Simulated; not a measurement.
# O11Ni2Sr4Mo2, PBE: a self-consistent calculation at fixed positions

Program: an electronic-structure code (development build), plane waves with its own PAW datasets. The cell is a crystal's, with a point defect. It was generated, and needn't be a real material.

## Input

Lengths are in Å, energies in eV and positions fractional. Keys for the starting density, mixing and convergence are left out.

```yaml
crystal:
  lattice:
    - [-4.221141, 7.80022, 3.972876]
    - [4.087948, -0.021834, 3.88335]
    - [4.177143, 3.933625, -0.111028]
  atoms:
    - { symbol: O, position: [0.3785, 0.612607, 0.239255] }
    - { symbol: O, position: [0.86654, 0.094871, 0.236874] }
    - { symbol: O, position: [0.130361, 0.916751, 0.224431] }
    - { symbol: O, position: [0.624391, 0.356304, 0.251302] }
    - { symbol: O, position: [0.106748, 0.861057, 0.739899] }
    - { symbol: O, position: [0.629369, 0.382639, 0.769119] }
    - { symbol: O, position: [0.369468, 0.629662, 0.742025] }
    - { symbol: O, position: [0.907253, 0.168031, 0.690599] }
    - { symbol: O, position: [0.134013, 0.354775, 0.741175] }
    - { symbol: O, position: [0.378896, 0.144001, 0.16472] }
    - { symbol: O, position: [0.872658, 0.57428, 0.289084] }
    - { symbol: Ni, position: [0.228285, 0.795082, 0.449545] }
    - { symbol: Ni, position: [0.762907, 0.294623, 0.435375] }
    - { symbol: Sr, position: [0.140134, 0.351406, 0.264102] }
    - { symbol: Sr, position: [0.632901, 0.957203, 0.203879] }
    - { symbol: Sr, position: [0.377542, 0.070819, 0.780609] }
    - { symbol: Sr, position: [0.880721, 0.651304, 0.684012] }
    - { symbol: Mo, position: [0.00345, 0.972606, 0.986726] }
    - { symbol: Mo, position: [0.505968, 0.545415, 0.001615] }
kpoints:
  mp_grid: { grid: [2, 4, 4], shift: [0.0, 0.5, 0.5] }
magnetization:
  spin_polarized: false
scf:
  occupations: { method: fermi_dirac }
  lower_state_search: "off"
hamiltonian:
  pseudopotentials: { kind: paw }
  xc: pbe
basis:
  ecutwfc: 420
```

## Result

- Free energy: -42015.9712 eV per cell, -2211.3669 eV per atom (its zero depends on the PAW datasets)
- Energy extrapolated to zero smearing: -42015.8155 eV per cell
- Valence electrons: 170
- k-points at the start of the run: 16
- Spin: not polarised

Electrons near each atom are the smooth valence density's integral over a sphere (radii in Å: O 0.95, Ni 1.38, Sr 1.40, Mo 1.40). The spheres may overlap, only waves up to 11 Å⁻¹ are summed, and the values aren't ionic charges.

| Atom | Electrons |
|---|---|
| O 1 | 5.70 |
| O 2 | 5.64 |
| O 3 | 5.85 |
| O 4 | 5.72 |
| O 5 | 5.70 |
| O 6 | 5.58 |
| O 7 | 5.56 |
| O 8 | 5.66 |
| O 9 | 5.60 |
| O 10 | 5.61 |
| O 11 | 5.87 |
| Ni 12 | 18.37 |
| Ni 13 | 18.91 |
| Sr 14 | 8.03 |
| Sr 15 | 8.13 |
| Sr 16 | 8.07 |
| Sr 17 | 8.06 |
| Mo 18 | 13.13 |
| Mo 19 | 13.08 |

Long-wave Fourier components of the smooth valence density, as its integral over the cell times exp(-iG·r), in electrons:

| h k l | d, Å | Re | Im |
|---|---|---|---|
| 1 0 0 | 9.309 | 8.28 | -4.59 |
| 0 1 1 | 4.915 | 1.96 | -2.46 |
| 1 0 1 | 4.803 | -5.90 | 0.67 |
| 0 1 0 | 4.763 | 0.45 | -3.94 |
| 0 0 1 | 4.726 | -7.69 | -15.4 |
| 2 0 0 | 4.654 | -9.50 | 2.35 |
| 1 -1 0 | 4.593 | -11.0 | -14.3 |
| 1 1 1 | 4.556 | -6.48 | 0.84 |
| 1 -1 -1 | 4.163 | 39.1 | -3.07 |
| 1 1 0 | 3.959 | 49.1 | -9.16 |
| 2 0 1 | 3.922 | 36.7 | 13.1 |
| 1 0 -1 | 3.799 | -17.9 | -7.56 |
| 2 -1 0 | 3.680 | 4.47 | -6.49 |
| 2 1 1 | 3.580 | -8.41 | 8.23 |

This state isn't known to be the ground state.
